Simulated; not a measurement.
# K2As2Sn2, r2SCAN with spin-orbit coupling: a self-consistent calculation at fixed positions

Program: an electronic-structure code (development build), plane waves with its own PAW datasets. The cell is strained, with displaced atoms. It was generated, and needn't be a real material.

## Input

Lengths are in Å, energies in eV and positions fractional. Keys for the starting density, mixing and convergence are left out.

```yaml
crystal:
  lattice:
    - [4.074988, -0.001397, 0.008226]
    - [-2.038704, 3.618096, -0.036418]
    - [0.025752, -0.116774, 12.79926]
  atoms:
    - { symbol: K, position: [0.281231, 0.649032, 0.993914] }
    - { symbol: K, position: [0.726147, 0.348893, 0.484267] }
    - { symbol: As, position: [0.417957, 0.733166, 0.683749] }
    - { symbol: As, position: [0.736838, 0.381007, 0.186574] }
    - { symbol: Sn, position: [0.032072, 0.022536, 0.277226] }
    - { symbol: Sn, position: [0.046945, 0.000285, 0.773436] }
kpoints:
  mp_grid: { grid: [5, 5, 2], shift: [0.0, 0.0, 0.0] }
magnetization:
  noncollinear: true
  spin_orbit: true
scf:
  occupations: { method: fermi_dirac }
hamiltonian:
  pseudopotentials: { kind: paw_fr }
  xc: r2scan
basis:
  ecutwfc: 500
```

## Result

- Free energy: -24866.2838 eV per cell, -4144.3806 eV per atom (its zero depends on the PAW datasets)
- Energy extrapolated to zero smearing: -24866.2807 eV per cell
- Valence electrons: 76
- k-points at the start of the run: 26
- Spin: spinor wavefunctions, with every site's spin moment under 0.01 μB

Electrons near each atom are the smooth valence density's integral over a sphere (radii in Å: K 1.40, As 1.40, Sn 1.40). The spheres may overlap, only waves up to 11 Å⁻¹ are summed, and the values aren't ionic charges.

| Atom | Electrons |
|---|---|
| K 1 | 7.84 |
| K 2 | 7.84 |
| As 3 | 14.19 |
| As 4 | 14.17 |
| Sn 5 | 12.30 |
| Sn 6 | 12.31 |

Long-wave Fourier components of the smooth valence density, as the integral over the cell of the density times exp(-iG·r), in electrons:

| h k l | d, Å | Re | Im |
|---|---|---|---|
| 0 0 1 | 12.798 | -0.52 | -0.56 |
| 0 0 2 | 6.399 | -26.7 | -10.1 |
| 0 0 3 | 4.266 | 1.10 | -0.87 |
| 0 1 0 | 3.617 | 2.47 | 2.07 |
| 1 -1 0 | 3.551 | -1.11 | -1.54 |
| 1 0 0 | 3.550 | 5.42 | 1.04 |
| 0 1 -1 | 3.497 | 16.0 | -4.78 |
| 0 1 1 | 3.464 | -21.9 | 8.71 |
| 1 -1 1 | 3.433 | -16.7 | 2.46 |
| 1 0 -1 | 3.425 | -13.7 | 3.40 |
| 1 0 1 | 3.416 | 19.7 | -12.7 |
| 1 -1 -1 | 3.411 | 14.8 | -1.89 |
| 0 0 4 | 3.199 | 22.2 | 13.4 |
| 0 1 -2 | 3.173 | -19.7 | -11.8 |

This state isn't known to be the ground state.
